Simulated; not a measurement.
# Sb8O16, r2SCAN: a self-consistent calculation at fixed positions

Program: an electronic-structure code (development build), plane waves with its own PAW datasets. The cell is disordered. It was generated, and needn't be a real material.

## Input

Lengths are in Å, energies in eV and positions fractional. Keys for the starting density, mixing and convergence are left out.

```yaml
crystal:
  lattice:
    - [5.958218, -0.178789, 0.397776]
    - [0.162925, 7.314439, 0.148066]
    - [-0.814563, -0.825315, 7.751349]
  atoms:
    - { symbol: Sb, position: [0.028795, 0.376404, 0.336519] }
    - { symbol: Sb, position: [0.78672, 0.670987, 0.14795] }
    - { symbol: Sb, position: [0.354316, 0.982004, 0.195633] }
    - { symbol: Sb, position: [0.549782, 0.308951, 0.031401] }
    - { symbol: Sb, position: [0.740992, 0.277347, 0.633739] }
    - { symbol: Sb, position: [0.055061, 0.377021, 0.946214] }
    - { symbol: Sb, position: [0.59499, 0.653727, 0.781772] }
    - { symbol: Sb, position: [0.889061, 0.980592, 0.925245] }
    - { symbol: O, position: [0.162439, 0.267992, 0.6204] }
    - { symbol: O, position: [0.675284, 0.183226, 0.318442] }
    - { symbol: O, position: [0.957515, 0.962375, 0.482603] }
    - { symbol: O, position: [0.94483, 0.041904, 0.245925] }
    - { symbol: O, position: [0.68475, 0.938302, 0.639182] }
    - { symbol: O, position: [0.729134, 0.574287, 0.479658] }
    - { symbol: O, position: [0.615651, 0.836534, 0.403132] }
    - { symbol: O, position: [0.96137, 0.703329, 0.637697] }
    - { symbol: O, position: [0.479867, 0.031337, 0.821385] }
    - { symbol: O, position: [0.331845, 0.686688, 0.528273] }
    - { symbol: O, position: [0.271791, 0.841275, 0.894399] }
    - { symbol: O, position: [0.189793, 0.906672, 0.658828] }
    - { symbol: O, position: [0.13954, 0.73547, 0.327151] }
    - { symbol: O, position: [0.204868, 0.533053, 0.699016] }
    - { symbol: O, position: [0.401003, 0.419531, 0.498587] }
    - { symbol: O, position: [0.300428, 0.603997, 0.130478] }
kpoints:
  mp_grid: { grid: [3, 3, 3], shift: [0.0, 0.0, 0.0] }
magnetization:
  spin_polarized: false
scf:
  occupations: { method: fermi_dirac, width: 0.0771 }
  lower_state_search: "off"
hamiltonian:
  pseudopotentials: { kind: paw }
  xc: r2scan
basis:
  ecutwfc: 500
```

## Result

- Free energy: -61026.9581 eV per cell, -2542.7899 eV per atom (its zero depends on the PAW datasets)
- Energy extrapolated to zero smearing: -61026.8032 eV per cell
- Valence electrons: 216
- k-points at the start of the run: 14
- Spin: not polarised

Electrons near each atom are the smooth valence density's integral over a sphere (radii in Å: Sb 1.40, O 0.95). The spheres may overlap, only waves up to 11 Å⁻¹ are summed, and the values aren't ionic charges.

| Atom | Electrons |
|---|---|
| Sb 1 | 12.70 |
| Sb 2 | 12.88 |
| Sb 3 | 12.66 |
| Sb 4 | 12.93 |
| Sb 5 | 12.74 |
| Sb 6 | 12.96 |
| Sb 7 | 12.76 |
| Sb 8 | 12.84 |
| O 9 | 5.34 |
| O 10 | 5.43 |
| O 11 | 5.20 |
| O 12 | 5.40 |
| O 13 | 5.34 |
| O 14 | 5.36 |
| O 15 | 5.30 |
| O 16 | 5.26 |
| O 17 | 5.36 |
| O 18 | 5.22 |
| O 19 | 5.39 |
| O 20 | 5.20 |
| O 21 | 5.32 |
| O 22 | 5.31 |
| O 23 | 5.33 |
| O 24 | 5.38 |

Long-wave Fourier components of the smooth valence density, as the integral over the cell of the density times exp(-iG·r), in electrons:

| h k l | d, Å | Re | Im |
|---|---|---|---|
| 0 0 1 | 7.803 | -0.59 | 3.84 |
| 0 1 0 | 7.289 | -3.81 | 5.24 |
| 1 0 0 | 5.970 | 7.11 | 12.4 |
| 0 1 -1 | 5.577 | 7.97 | -2.14 |
| 0 1 1 | 5.107 | 3.72 | -6.21 |
| 1 0 -1 | 4.824 | -0.77 | 5.01 |
| 1 0 1 | 4.663 | -8.73 | -7.77 |
| 1 -1 0 | 4.640 | -6.55 | 9.43 |
| 1 1 0 | 4.598 | 3.00 | -2.94 |
| 1 1 -1 | 4.112 | -4.46 | -9.77 |
| 1 -1 1 | 4.039 | -5.57 | -2.47 |
| 1 -1 -1 | 3.939 | 13.1 | -13.8 |
| 0 0 2 | 3.901 | -2.20 | -8.05 |
| 1 1 1 | 3.825 | -7.91 | 9.54 |

This state isn't known to be the ground state.
